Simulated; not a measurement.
# Rb4In6, r2SCAN: a self-consistent calculation at fixed positions

Program: an electronic-structure code (development build), plane waves with its own PAW datasets. The cell is a known structure type with other elements put in, at an estimated volume. It was generated, and needn't be a real material.

## Input

Lengths are in Å, energies in eV and positions fractional. Keys for the starting density, mixing and convergence are left out.

```yaml
crystal:
  lattice:
    - [0.0, 6.904813, 0.0]
    - [6.904813, 0.0, 0.0]
    - [3.452407, 3.452407, -8.249803]
  atoms:
    - { symbol: Rb, position: [0.25, 0.75, 0.5] }
    - { symbol: In, position: [0.9941, 0.2891, 0.0118] }
    - { symbol: In, position: [0.7109, 0.0059, 0.9882] }
    - { symbol: In, position: [0.9941, 0.6991, 0.0118] }
    - { symbol: In, position: [0.3009, 0.0059, 0.9882] }
    - { symbol: In, position: [0.1398, 0.1398, 0.7204] }
    - { symbol: In, position: [0.8602, 0.8602, 0.2796] }
    - { symbol: Rb, position: [0.388, 0.388, 0.224] }
    - { symbol: Rb, position: [0.612, 0.612, 0.776] }
    - { symbol: Rb, position: [0.75, 0.25, 0.5] }
kpoints:
  mp_grid: { grid: [3, 3, 3], shift: [0.0, 0.0, 0.5] }
magnetization:
  spin_polarized: false
scf:
  occupations: { method: cold, width: 0.1298 }
  lower_state_search: "off"
hamiltonian:
  pseudopotentials: { kind: paw }
  xc: r2scan
basis:
  ecutwfc: 500
```

## Result

- Free energy: -46785.6370 eV per cell, -4678.5637 eV per atom (its zero depends on the PAW datasets)
- Energy extrapolated to zero smearing: -46785.6370 eV per cell
- Valence electrons: 114
- k-points at the start of the run: 6
- Spin: not polarised

Electrons near each atom are the smooth valence density's integral over a sphere (radii in Å: Rb 1.40, In 1.40). The spheres may overlap, only waves up to 11 Å⁻¹ are summed, and the values aren't ionic charges.

| Atom | Electrons |
|---|---|
| Rb 1 | 7.45 |
| In 2 | 11.49 |
| In 3 | 11.49 |
| In 4 | 11.49 |
| In 5 | 11.49 |
| In 6 | 11.42 |
| In 7 | 11.42 |
| Rb 8 | 7.45 |
| Rb 9 | 7.45 |
| Rb 10 | 7.45 |

Long-wave Fourier components of the smooth valence density, as the integral over the cell of the density times exp(-iG·r), in electrons:

| h k l | d, Å | Re | Im |
|---|---|---|---|
| 0 0 1 | 8.250 | 30.2 | 0.00 |
| 0 1 0 | 6.370 | 19.9 | -1.09 |
| 0 1 1 | 6.370 | 19.9 | 1.09 |
| 1 0 0 | 6.370 | 19.9 | 1.09 |
| 1 0 1 | 6.370 | 19.9 | -1.09 |
| 1 -1 0 | 4.882 | 9.20 | 0.00 |
| 1 1 1 | 4.882 | 9.20 | 0.00 |
| 0 1 2 | 4.302 | 2.69 | 2.76 |
| 0 1 -1 | 4.302 | 2.69 | -2.76 |
| 1 0 2 | 4.302 | 2.69 | -2.76 |
| 1 0 -1 | 4.302 | 2.69 | 2.76 |
| 1 1 2 | 4.202 | -1.15 | 0.00 |
| 1 -1 1 | 4.202 | -1.15 | 0.00 |
| 1 -1 -1 | 4.202 | -1.15 | 0.00 |

This state isn't known to be the ground state.
